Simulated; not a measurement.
# Rh2YS2, LDA: a self-consistent calculation at fixed positions

Program: an electronic-structure code (development build), plane waves with its own PAW datasets. The cell is a known structure type with other elements put in, at an estimated volume. It was generated, and needn't be a real material.

## Input

Lengths are in Å, energies in eV and positions fractional. Keys for the starting density, mixing and convergence are left out.

```yaml
crystal:
  lattice:
    - [0.0, 4.25178553, 0.0]
    - [4.25178553, 0.0, 0.0]
    - [2.12589327, 2.12589327, -5.23150386]
  atoms:
    - { symbol: Rh, position: [0.75, 0.25, 0.5] }
    - { symbol: Rh, position: [0.25, 0.75, 0.5] }
    - { symbol: "Y", position: [0.0, 0.0, 0.0] }
    - { symbol: S, position: [0.375, 0.375, 0.25] }
    - { symbol: S, position: [0.625, 0.625, 0.75] }
kpoints:
  mp_grid: { grid: [5, 5, 4], shift: [0.0, 0.0, 0.5] }
magnetization:
  spin_polarized: false
scf:
  occupations: { method: cold, width: 0.1359 }
  lower_state_search: "off"
hamiltonian:
  pseudopotentials: { kind: paw }
  xc: lda
basis:
  ecutwfc: 420
```

## Result

- Free energy: -18044.5969 eV per cell, -3608.9194 eV per atom (its zero depends on the PAW datasets)
- Energy extrapolated to zero smearing: -18044.5980 eV per cell
- Valence electrons: 57
- k-points at the start of the run: 30
- Spin: not polarised

Electrons near each atom are the smooth valence density's integral over a sphere (radii in Å: Rh 1.40, Y 1.40, S 1.32). The spheres may overlap, only waves up to 11 Å⁻¹ are summed, and the values aren't ionic charges.

| Atom | Electrons |
|---|---|
| Rh 1 | 16.24 |
| Rh 2 | 16.24 |
| Y 3 | 8.69 |
| S 4 | 5.36 |
| S 5 | 5.36 |

Long-wave Fourier components of the smooth valence density, as its integral over the cell times exp(-iG·r), in electrons:

| h k l | d, Å | Re | Im |
|---|---|---|---|
| 0 0 1 | 5.231 | -20.8 | 0.00 |
| 1 0 1 | 3.939 | 1.54 | 0.00 |
| 0 1 0 | 3.939 | 1.54 | 0.00 |
| 0 1 1 | 3.939 | 1.54 | 0.00 |
| 1 0 0 | 3.939 | 1.54 | 0.00 |
| 1 -1 0 | 3.006 | -11.2 | 0.00 |
| 1 1 1 | 3.006 | -11.2 | 0.00 |
| 0 1 2 | 2.696 | 7.38 | 0.00 |
| 0 1 -1 | 2.696 | 7.38 | 0.00 |
| 1 0 2 | 2.696 | 7.38 | 0.00 |
| 1 0 -1 | 2.696 | 7.38 | 0.00 |
| 0 0 2 | 2.616 | 19.2 | 0.00 |
| 1 -1 1 | 2.607 | 23.2 | 0.00 |
| 1 -1 -1 | 2.607 | 23.2 | 0.00 |

This state isn't known to be the ground state.
